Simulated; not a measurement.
# TiCl5, r2SCANh: a self-consistent calculation at fixed positions

Program: an electronic-structure code (development build), plane waves with its own PAW datasets. The system is an isolated atom, molecule or cluster in a periodic box.

## Input

Lengths are in Å, energies in eV and positions fractional. Keys for the starting density, mixing and convergence are left out.

```yaml
crystal:
  lattice:
    - [14.395406, 0.0, 0.0]
    - [0.0, 14.395406, 0.0]
    - [0.0, 0.0, 14.395406]
  atoms:
    - { symbol: Ti, position: [0.5, 0.5, 0.5], spin: 1 }
    - { symbol: Cl, position: [0.686980377, 0.5, 0.5] }
    - { symbol: Cl, position: [0.406509812, 0.661929756, 0.5] }
    - { symbol: Cl, position: [0.406509812, 0.338070244, 0.5] }
    - { symbol: Cl, position: [0.5, 0.5, 0.686980377] }
    - { symbol: Cl, position: [0.5, 0.5, 0.313019623] }
kpoints:
  mp_grid: { grid: [1, 1, 1], shift: [0, 0, 0] }
magnetization:
  spin_polarized: true
scf:
  occupations: { method: gaussian, width: 0.1793 }
hamiltonian:
  pseudopotentials: { kind: paw }
  xc: r2scanh
total_charge: 1
basis:
  ecutwfc: 500
```

## Result

- Free energy: -7915.4104 eV per cell, -1319.2351 eV per atom (its zero depends on the PAW datasets)
- Valence electrons: 46
- Spin: collinear
- Total spin moment of the cell: about -2.0 μB

Electrons near each atom are the smooth valence density's integral over a sphere (radii in Å: Ti 1.40, Cl 1.28). The spheres may overlap, only waves up to 11 Å⁻¹ are summed, and the values aren't ionic charges. The spin moments are the program's own, from other spheres that don't overlap.

| Atom | Electrons | Spin moment, μB |
|---|---|---|
| Ti 1 | 10.05 | 0.57 |
| Cl 2 | 5.92 | -0.40 |
| Cl 3 | 5.93 | -0.40 |
| Cl 4 | 5.93 | -0.40 |
| Cl 5 | 5.88 | -0.56 |
| Cl 6 | 5.88 | -0.56 |

Long-wave Fourier components of the smooth valence density, as its integral over the cell times exp(-iG·r), in electrons:

| h k l | d, Å | Re | Im |
|---|---|---|---|
| 0 0 1 | 14.395 | -36.5 | 0.00 |
| 0 1 0 | 14.395 | -38.3 | 0.00 |
| 1 0 0 | 14.395 | -38.3 | -1.23 |
| 0 1 1 | 10.179 | 29.3 | 0.00 |
| 0 1 -1 | 10.179 | 29.2 | -0.01 |
| 1 0 1 | 10.179 | 29.3 | 1.18 |
| 1 0 -1 | 10.179 | 29.3 | 1.20 |
| 1 1 0 | 10.179 | 32.0 | -2.18 |
| 1 -1 0 | 10.179 | 32.0 | -2.18 |
| 1 1 1 | 8.311 | -23.5 | 2.14 |
| 1 1 -1 | 8.311 | -23.4 | 2.08 |
| 1 -1 1 | 8.311 | -23.4 | 2.07 |
| 1 -1 -1 | 8.311 | -23.5 | 2.14 |
| 0 0 2 | 7.198 | 20.2 | 0.00 |

This state isn't known to be the ground state.
